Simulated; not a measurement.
# O4Cu3K, PBE with spin-orbit coupling: a self-consistent calculation at fixed positions

Program: an electronic-structure code (development build), plane waves with its own PAW datasets. The cell is a known structure type with other elements put in, at an estimated volume. It was generated, and needn't be a real material.

## Input

Lengths are in Å, energies in eV and positions fractional. Keys for the starting density, mixing and convergence are left out.

```yaml
crystal:
  lattice:
    - [1.835158, 3.178582, 0.0]
    - [-1.835158, 3.178582, 0.0]
    - [0.0, -2.119055, 9.825488]
  atoms:
    - { symbol: O, position: [0.08918, 0.08918, 0.26754] }
    - { symbol: O, position: [0.91082, 0.91082, 0.73246] }
    - { symbol: O, position: [0.30141, 0.30141, 0.90423] }
    - { symbol: O, position: [0.69859, 0.69859, 0.09577] }
    - { symbol: Cu, position: [0.22775, 0.22775, 0.68325], spin: 1, spin_axis: [0.0, -0.21082, 0.97752] }
    - { symbol: Cu, position: [0.77225, 0.77225, 0.31675], spin: 1, spin_axis: [0.0, -0.21082, 0.97752] }
    - { symbol: Cu, position: [0.0, 0.0, 0.0], spin: 1, spin_axis: [0.0, -0.21082, 0.97752] }
    - { symbol: K, position: [0.5, 0.5, 0.5] }
kpoints:
  mp_grid: { grid: [6, 6, 2], shift: [0.5, 0.5, 0.5] }
magnetization:
  noncollinear: true
  spin_orbit: true
scf:
  occupations: { method: fermi_dirac }
hamiltonian:
  pseudopotentials: { kind: paw_fr }
  xc: pbe
basis:
  ecutwfc: 420
```

## Result

- Free energy: -23672.6712 eV per cell, -2959.0839 eV per atom (its zero depends on the PAW datasets)
- Energy extrapolated to zero smearing: -23672.5752 eV per cell
- Valence electrons: 90
- k-points at the start of the run: 21
- Spin: spinor wavefunctions
- Total spin moment of the cell: about (0.0, -0.7, 3.3) μB

Electrons near each atom are the smooth valence density's integral over a sphere (radii in Å: O 0.95, Cu 1.40, K 1.40). The spheres may overlap, only waves up to 11 Å⁻¹ are summed, and the values aren't ionic charges. The spin moments are the program's own, under a smooth weight round each atom that overlaps its neighbours', so an atom can show some of a neighbour's spin and they needn't add up to the total.

| Atom | Electrons | Spin moment (x, y, z), μB |
|---|---|---|
| O 1 | 5.44 | 0.00, -0.05, 0.23 |
| O 2 | 5.44 | 0.00, -0.05, 0.23 |
| O 3 | 5.32 | 0.00, -0.18, 0.87 |
| O 4 | 5.32 | 0.00, -0.18, 0.87 |
| Cu 5 | 18.35 | 0.00, -0.05, 0.24 |
| Cu 6 | 18.35 | 0.00, -0.05, 0.24 |
| Cu 7 | 17.92 | 0.00, -0.13, 0.62 |
| K 8 | 7.99 | 0.00, 0.00, 0.01 |

Long-wave Fourier components of the smooth valence density, as its integral over the cell times exp(-iG·r), in electrons:

| h k l | d, Å | Re | Im |
|---|---|---|---|
| 0 0 1 | 9.825 | 3.49 | 0.00 |
| 0 0 2 | 4.913 | -5.62 | 0.00 |
| 0 0 3 | 3.275 | 39.1 | 0.00 |
| 0 1 0 | 3.160 | 18.5 | 0.00 |
| 1 0 0 | 3.160 | 18.5 | 0.00 |
| 1 1 -1 | 3.160 | 18.5 | 0.00 |
| 0 1 -1 | 3.107 | -11.7 | 0.00 |
| 1 0 -1 | 3.107 | -11.7 | 0.00 |
| 1 1 0 | 3.107 | -11.7 | 0.00 |
| 0 1 1 | 2.919 | 40.3 | 0.00 |
| 1 0 1 | 2.919 | 40.3 | 0.00 |
| 1 1 -2 | 2.919 | 40.3 | 0.00 |
| 0 1 -2 | 2.798 | 11.1 | 0.00 |
| 1 0 -2 | 2.798 | 11.1 | 0.00 |

This state isn't known to be the ground state.
